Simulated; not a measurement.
# Ru6Al4, r2SCAN: a self-consistent calculation at fixed positions

Program: an electronic-structure code (development build), plane waves with its own PAW datasets. The cell is a known structure type with other elements put in, at an estimated volume. It was generated, and needn't be a real material.

## Input

Lengths are in Å, energies in eV and positions fractional. Keys for the starting density, mixing and convergence are left out.

```yaml
crystal:
  lattice:
    - [2.573978, 4.458258, 0.0]
    - [-2.573978, 4.458258, 0.0]
    - [0.0, -2.972172, 4.682878]
  atoms:
    - { symbol: Ru, position: [0.5552, 0.9448, 0.75] }
    - { symbol: Ru, position: [0.25, 0.5552, 0.75] }
    - { symbol: Ru, position: [0.9448, 0.25, 0.75] }
    - { symbol: Ru, position: [0.4448, 0.0552, 0.25] }
    - { symbol: Ru, position: [0.75, 0.4448, 0.25] }
    - { symbol: Ru, position: [0.0552, 0.75, 0.25] }
    - { symbol: Al, position: [0.3523, 0.3523, 0.0569] }
    - { symbol: Al, position: [0.1477, 0.1477, 0.4431] }
    - { symbol: Al, position: [0.6477, 0.6477, 0.9431] }
    - { symbol: Al, position: [0.8523, 0.8523, 0.5569] }
kpoints:
  mp_grid: { grid: [4, 4, 4], shift: [0.0, 0.0, 0.0] }
magnetization:
  spin_polarized: false
scf:
  occupations: { method: fermi_dirac }
  lower_state_search: "off"
hamiltonian:
  pseudopotentials: { kind: paw }
  xc: r2scan
basis:
  ecutwfc: 500
```

## Result

- Free energy: -37478.8547 eV per cell, -3747.8855 eV per atom (its zero depends on the PAW datasets)
- Energy extrapolated to zero smearing: -37478.7057 eV per cell
- Valence electrons: 108
- k-points at the start of the run: 13
- Spin: not polarised

Electrons near each atom are the smooth valence density's integral over a sphere (radii in Å: Ru 1.40, Al 1.40). The spheres may overlap, only waves up to 11 Å⁻¹ are summed, and the values aren't ionic charges.

| Atom | Electrons |
|---|---|
| Ru 1 | 16.25 |
| Ru 2 | 16.25 |
| Ru 3 | 16.25 |
| Ru 4 | 16.25 |
| Ru 5 | 16.25 |
| Ru 6 | 16.25 |
| Al 7 | 6.13 |
| Al 8 | 6.13 |
| Al 9 | 6.13 |
| Al 10 | 6.13 |

Long-wave Fourier components of the smooth valence density, as its integral over the cell times exp(-iG·r), in electrons:

| h k l | d, Å | Re | Im |
|---|---|---|---|
| 1 1 0 | 3.764 | -8.74 | 0.00 |
| 0 1 -1 | 3.764 | -8.74 | 0.00 |
| 1 0 -1 | 3.764 | -8.74 | 0.00 |
| 0 1 1 | 2.759 | 4.34 | 0.00 |
| 1 0 1 | 2.759 | 4.34 | 0.00 |
| 1 1 -2 | 2.759 | 4.34 | 0.00 |
| 1 2 -1 | 2.574 | -23.0 | 0.00 |
| 1 -1 0 | 2.574 | -23.0 | 0.00 |
| 2 1 -1 | 2.574 | -23.0 | 0.00 |
| 0 0 2 | 2.341 | -44.1 | 0.00 |
| 1 2 0 | 2.256 | -35.4 | 0.00 |
| 1 2 -2 | 2.256 | 35.4 | 0.00 |
| 1 -1 1 | 2.256 | -35.4 | 0.00 |
| 1 -1 -1 | 2.256 | 35.4 | 0.00 |

This state isn't known to be the ground state.
